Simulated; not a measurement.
# F2Ba2Be2Pd, r2SCAN: a self-consistent calculation at fixed positions

Program: an electronic-structure code (development build), plane waves with its own PAW datasets. The cell is a known structure type with other elements put in, at an estimated volume. It was generated, and needn't be a real material.

## Input

Lengths are in Å, energies in eV and positions fractional. Keys for the starting density, mixing and convergence are left out.

```yaml
crystal:
  lattice:
    - [0.0, 4.189016, 0.0]
    - [4.189016, 0.0, 0.0]
    - [2.094508, 2.094508, -7.106442]
  atoms:
    - { symbol: F, position: [0.75, 0.25, 0.5] }
    - { symbol: F, position: [0.25, 0.75, 0.5] }
    - { symbol: Ba, position: [0.3652, 0.3652, 0.2696] }
    - { symbol: Ba, position: [0.6348, 0.6348, 0.7304] }
    - { symbol: Be, position: [0.5, 0.0, 0.0] }
    - { symbol: Be, position: [0.0, 0.5, 0.0] }
    - { symbol: Pd, position: [0.0, 0.0, 0.0] }
kpoints:
  mp_grid: { grid: [5, 5, 3], shift: [0.0, 0.0, 0.5] }
magnetization:
  spin_polarized: false
scf:
  occupations: { method: fermi_dirac }
  lower_state_search: "off"
hamiltonian:
  pseudopotentials: { kind: paw }
  xc: r2scan
basis:
  ecutwfc: 500
```

## Result

- Free energy: -20724.8598 eV per cell, -2960.6943 eV per atom (its zero depends on the PAW datasets)
- Energy extrapolated to zero smearing: -20724.8371 eV per cell
- Valence electrons: 56
- k-points at the start of the run: 24
- Spin: not polarised

Electrons near each atom are the smooth valence density's integral over a sphere (radii in Å: F 0.96, Ba 1.40, Be 1.31, Pd 1.40). The spheres may overlap, only waves up to 11 Å⁻¹ are summed, and the values aren't ionic charges.

| Atom | Electrons |
|---|---|
| F 1 | 6.73 |
| F 2 | 6.73 |
| Ba 3 | 7.46 |
| Ba 4 | 7.46 |
| Be 5 | 2.42 |
| Be 6 | 2.42 |
| Pd 7 | 17.79 |

Long-wave Fourier components of the smooth valence density, as its integral over the cell times exp(-iG·r), in electrons:

| h k l | d, Å | Re | Im |
|---|---|---|---|
| 0 0 1 | 7.106 | 4.39 | 0.00 |
| 0 1 0 | 4.018 | 7.07 | 0.00 |
| 0 1 1 | 4.018 | 7.07 | 0.00 |
| 1 0 0 | 4.018 | 7.07 | 0.00 |
| 1 0 1 | 4.018 | 7.07 | 0.00 |
| 0 0 2 | 3.553 | 18.3 | 0.00 |
| 0 1 2 | 3.138 | 18.2 | 0.00 |
| 0 1 -1 | 3.138 | 18.2 | 0.00 |
| 1 0 2 | 3.138 | 18.2 | 0.00 |
| 1 0 -1 | 3.138 | 18.2 | 0.00 |
| 1 1 1 | 2.962 | 6.15 | 0.00 |
| 1 -1 0 | 2.962 | 6.15 | 0.00 |
| 1 1 0 | 2.734 | 19.7 | 0.00 |
| 1 1 2 | 2.734 | 19.7 | 0.00 |

This state isn't known to be the ground state.
